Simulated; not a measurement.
# Hg3Ge2S8K2, r2SCAN: a self-consistent calculation at fixed positions

Program: an electronic-structure code (development build), plane waves with its own PAW datasets. The cell is a slab in vacuum. It was generated, and needn't be a real material.

## Input

Lengths are in Å, energies in eV and positions fractional. Keys for the starting density, mixing and convergence are left out.

```yaml
crystal:
  lattice:
    - [9.312717, 0.0, 0.0]
    - [1.195326, -9.362159, 0.0]
    - [0.0, 0.0, 20.02365985]
  atoms:
    - { symbol: Hg, position: [0.760827, 0.505183, 0.44467912] }
    - { symbol: Hg, position: [0.271059, 0.497696, 0.43972081] }
    - { symbol: Hg, position: [0.763801, 0.000171, 0.50899833] }
    - { symbol: Ge, position: [0.540463, 0.26376, 0.57043112] }
    - { symbol: Ge, position: [0.996205, 0.735385, 0.57550218] }
    - { symbol: S, position: [0.495177, 0.455047, 0.518888] }
    - { symbol: S, position: [0.005307, 0.536989, 0.51777281] }
    - { symbol: S, position: [0.528797, 0.077811, 0.51439374] }
    - { symbol: S, position: [0.001239, 0.911544, 0.51334636] }
    - { symbol: S, position: [0.839192, 0.266334, 0.43337606] }
    - { symbol: S, position: [0.691307, 0.751234, 0.42449782] }
    - { symbol: S, position: [0.225005, 0.255486, 0.43087689] }
    - { symbol: S, position: [0.292901, 0.743796, 0.43058277] }
    - { symbol: K, position: [0.048424, 0.242695, 0.57286984] }
    - { symbol: K, position: [0.48135, 0.776242, 0.57279467] }
kpoints:
  mp_grid: { grid: [2, 2, 1], shift: [0.5, 0.0, 0.0] }
magnetization:
  spin_polarized: false
scf:
  occupations: { method: gaussian, width: 0.0208 }
  lower_state_search: "off"
hamiltonian:
  pseudopotentials: { kind: paw }
  xc: r2scan
efield:
  axis: 3
  dipole_correction: true
  amplitude: -0.089
basis:
  ecutwfc: 500
```

## Result

- Free energy: -60418.0415 eV per cell, -4027.8694 eV per atom (its zero depends on the PAW datasets)
- Energy extrapolated to zero smearing: -60418.0395 eV per cell
- Valence electrons: 154
- k-points at the start of the run: 2
- Spin: not polarised

Electrons near each atom are the smooth valence density's integral over a sphere (radii in Å: Hg 1.40, Ge 1.40, S 1.32, K 1.40). The spheres may overlap, only waves up to 11 Å⁻¹ are summed, and the values aren't ionic charges.

| Atom | Electrons |
|---|---|
| Hg 1 | 18.71 |
| Hg 2 | 18.67 |
| Hg 3 | 18.79 |
| Ge 4 | 13.25 |
| Ge 5 | 13.13 |
| S 6 | 5.41 |
| S 7 | 5.31 |
| S 8 | 5.58 |
| S 9 | 5.54 |
| S 10 | 5.17 |
| S 11 | 5.10 |
| S 12 | 5.04 |
| S 13 | 5.05 |
| K 14 | 7.81 |
| K 15 | 7.80 |

Long-wave Fourier components of the smooth valence density, as its integral over the cell times exp(-iG·r), in electrons:

| h k l | d, Å | Re | Im |
|---|---|---|---|
| 0 0 1 | 20.024 | -142 | -0.89 |
| 0 0 2 | 10.012 | 110 | 1.69 |
| 0 1 0 | 9.362 | -21.7 | 0.31 |
| 1 0 0 | 9.238 | 1.05 | 18.8 |
| 0 1 1 | 8.481 | 18.9 | 13.8 |
| 0 1 -1 | 8.481 | 18.7 | -13.8 |
| 1 0 1 | 8.388 | -3.01 | -17.8 |
| 1 0 -1 | 8.388 | 1.11 | -19.7 |
| 1 1 0 | 7.036 | 1.79 | 29.8 |
| 0 1 2 | 6.838 | -11.3 | -25.9 |
| 0 1 -2 | 6.838 | -10.8 | 24.2 |
| 1 0 2 | 6.789 | 4.44 | 17.1 |
| 1 0 -2 | 6.789 | -3.01 | 20.0 |
| 0 0 3 | 6.675 | -66.7 | -2.34 |

This state isn't known to be the ground state.
